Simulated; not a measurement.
# PbNiF6, r2SCAN: a self-consistent calculation at fixed positions

Program: an electronic-structure code (development build), plane waves with its own PAW datasets. The cell matches entry 1527520 of the Crystallography Open Database, at 0.983 times its volume per atom.

## Input

Lengths are in Å, energies in eV and positions fractional. Keys for the starting density, mixing and convergence are left out.

```yaml
crystal:
  lattice:
    - [2.58986334, 1.49526083, 4.63955377]
    - [-2.58986334, 1.49526083, 4.63955377]
    - [0.0, -2.99051172, 4.63955377]
  atoms:
    - { symbol: Pb, position: [0.5, 0.5, 0.5] }
    - { symbol: Ni, position: [0.0, 0.0, 0.0] }
    - { symbol: F, position: [0.239, 0.619, 0.902] }
    - { symbol: F, position: [0.902, 0.239, 0.619] }
    - { symbol: F, position: [0.619, 0.902, 0.239] }
    - { symbol: F, position: [0.761, 0.381, 0.098] }
    - { symbol: F, position: [0.098, 0.761, 0.381] }
    - { symbol: F, position: [0.381, 0.098, 0.761] }
kpoints:
  mp_grid: { grid: [4, 4, 4], shift: [0.5, 0.5, 0.5] }
magnetization:
  spin_polarized: true
scf:
  occupations: { method: fermi_dirac }
hamiltonian:
  pseudopotentials: { kind: paw }
  xc: r2scan
basis:
  ecutwfc: 500
```

## Result

- Free energy: -22624.5514 eV per cell, -2828.0689 eV per atom (its zero depends on the PAW datasets)
- Energy extrapolated to zero smearing: -22624.5501 eV per cell
- Valence electrons: 74
- k-points at the start of the run: 12
- Spin: collinear
- Total spin moment of the cell: about 2.0 μB

Electrons near each atom are the smooth valence density's integral over a sphere (radii in Å: Pb 1.40, Ni 1.38, F 0.96). The spheres may overlap, only waves up to 11 Å⁻¹ are summed, and the values aren't ionic charges. The spin moments are the program's own, from other spheres that don't overlap.

| Atom | Electrons | Spin moment, μB |
|---|---|---|
| Pb 1 | 12.05 | 0.01 |
| Ni 2 | 17.84 | 1.69 |
| F 3 | 6.73 | 0.04 |
| F 4 | 6.73 | 0.04 |
| F 5 | 6.73 | 0.04 |
| F 6 | 6.73 | 0.04 |
| F 7 | 6.73 | 0.04 |
| F 8 | 6.73 | 0.04 |

Long-wave Fourier components of the smooth valence density, as its integral over the cell times exp(-iG·r), in electrons:

| h k l | d, Å | Re | Im |
|---|---|---|---|
| 1 1 1 | 4.640 | 7.82 | 0.00 |
| 0 0 1 | 4.269 | 7.45 | 0.00 |
| 0 1 0 | 4.269 | 7.45 | 0.00 |
| 1 0 0 | 4.269 | 7.45 | 0.00 |
| 1 1 0 | 3.770 | 26.6 | 0.00 |
| 0 1 1 | 3.770 | 26.6 | 0.00 |
| 1 0 1 | 3.770 | 26.6 | 0.00 |
| 1 1 2 | 2.749 | 17.0 | 0.00 |
| 1 2 1 | 2.749 | 17.0 | 0.00 |
| 2 1 1 | 2.749 | 17.0 | 0.00 |
| 0 1 -1 | 2.590 | 4.25 | 0.00 |
| 1 0 -1 | 2.590 | 4.25 | 0.00 |
| 1 -1 0 | 2.590 | 4.25 | 0.00 |
| 2 2 1 | 2.365 | 5.01 | 0.00 |

This state isn't known to be the ground state.
